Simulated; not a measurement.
# W2Al2B2KSe2Sn, a composed functional: a self-consistent calculation at fixed positions

Program: an electronic-structure code (development build), plane waves with its own PAW datasets. The cell is a stack of two films. It was generated, and needn't be a real material.

## Input

Lengths are in Å, energies in eV and positions fractional. Keys for the starting density, mixing and convergence are left out.

```yaml
crystal:
  lattice:
    - [9.887231, 0.040336, 0.12112]
    - [0.014119, 3.381111, 0.117659]
    - [0.071902, 0.199552, 6.054843]
  atoms:
    - { symbol: W, position: [0.378036, 0.13877, 0.210127] }
    - { symbol: W, position: [0.996803, 0.650939, 0.15613] }
    - { symbol: Al, position: [0.578831, 0.669909, 0.180199] }
    - { symbol: Al, position: [0.809336, 0.229376, 0.148594] }
    - { symbol: B, position: [0.223256, 0.644643, 0.14039] }
    - { symbol: B, position: [0.16333, 0.212397, 0.198997] }
    - { symbol: K, position: [0.227792, 0.060416, 0.829707] }
    - { symbol: Se, position: [0.472872, 0.493083, 0.55559] }
    - { symbol: Se, position: [0.894113, 0.005801, 0.550005] }
    - { symbol: Sn, position: [0.730179, 0.468682, 0.799309] }
kpoints:
  mp_grid: { grid: [2, 5, 3], shift: [0.0, 0.0, 0.5] }
magnetization:
  spin_polarized: false
scf:
  occupations: { method: fermi_dirac }
  lower_state_search: "off"
hamiltonian:
  pseudopotentials: { kind: paw }
  xc: { exchange: r2scan, correlation: pbe }
basis:
  ecutwfc: 500
```

## Result

- Free energy: -40712.3851 eV per cell, -4071.2385 eV per atom (its zero depends on the PAW datasets)
- Energy extrapolated to zero smearing: -40712.2810 eV per cell
- Valence electrons: 95
- k-points at the start of the run: 16
- Spin: not polarised

Electrons near each atom are the smooth valence density's integral over a sphere (radii in Å: W 1.40, Al 1.40, B 1.15, K 1.40, Se 1.40, Sn 1.40). The spheres may overlap, only waves up to 11 Å⁻¹ are summed, and the values aren't ionic charges.

| Atom | Electrons |
|---|---|
| W 1 | 12.48 |
| W 2 | 12.41 |
| Al 3 | 2.19 |
| Al 4 | 2.56 |
| B 5 | 3.23 |
| B 6 | 3.21 |
| K 7 | 8.12 |
| Se 8 | 15.05 |
| Se 9 | 15.02 |
| Sn 10 | 12.27 |

Long-wave Fourier components of the smooth valence density, as its integral over the cell times exp(-iG·r), in electrons:

| h k l | d, Å | Re | Im |
|---|---|---|---|
| 1 0 0 | 9.885 | 0.72 | 1.30 |
| 0 0 1 | 6.043 | -5.98 | -1.61 |
| 1 0 1 | 5.211 | -8.24 | -12.2 |
| 1 0 -1 | 5.102 | 22.2 | -4.50 |
| 2 0 0 | 4.942 | 6.52 | 21.5 |
| 2 0 1 | 3.871 | -10.4 | -30.2 |
| 2 0 -1 | 3.782 | -21.2 | -0.59 |
| 0 1 0 | 3.375 | -4.05 | -4.90 |
| 3 0 0 | 3.295 | -3.59 | -2.09 |
| 1 1 0 | 3.201 | 9.69 | 2.06 |
| 1 -1 0 | 3.187 | 18.0 | -16.7 |
| 0 1 1 | 3.035 | 0.28 | -2.77 |
| 0 0 2 | 3.022 | -3.07 | -18.4 |
| 3 0 1 | 2.922 | 15.0 | -16.5 |

This state isn't known to be the ground state.
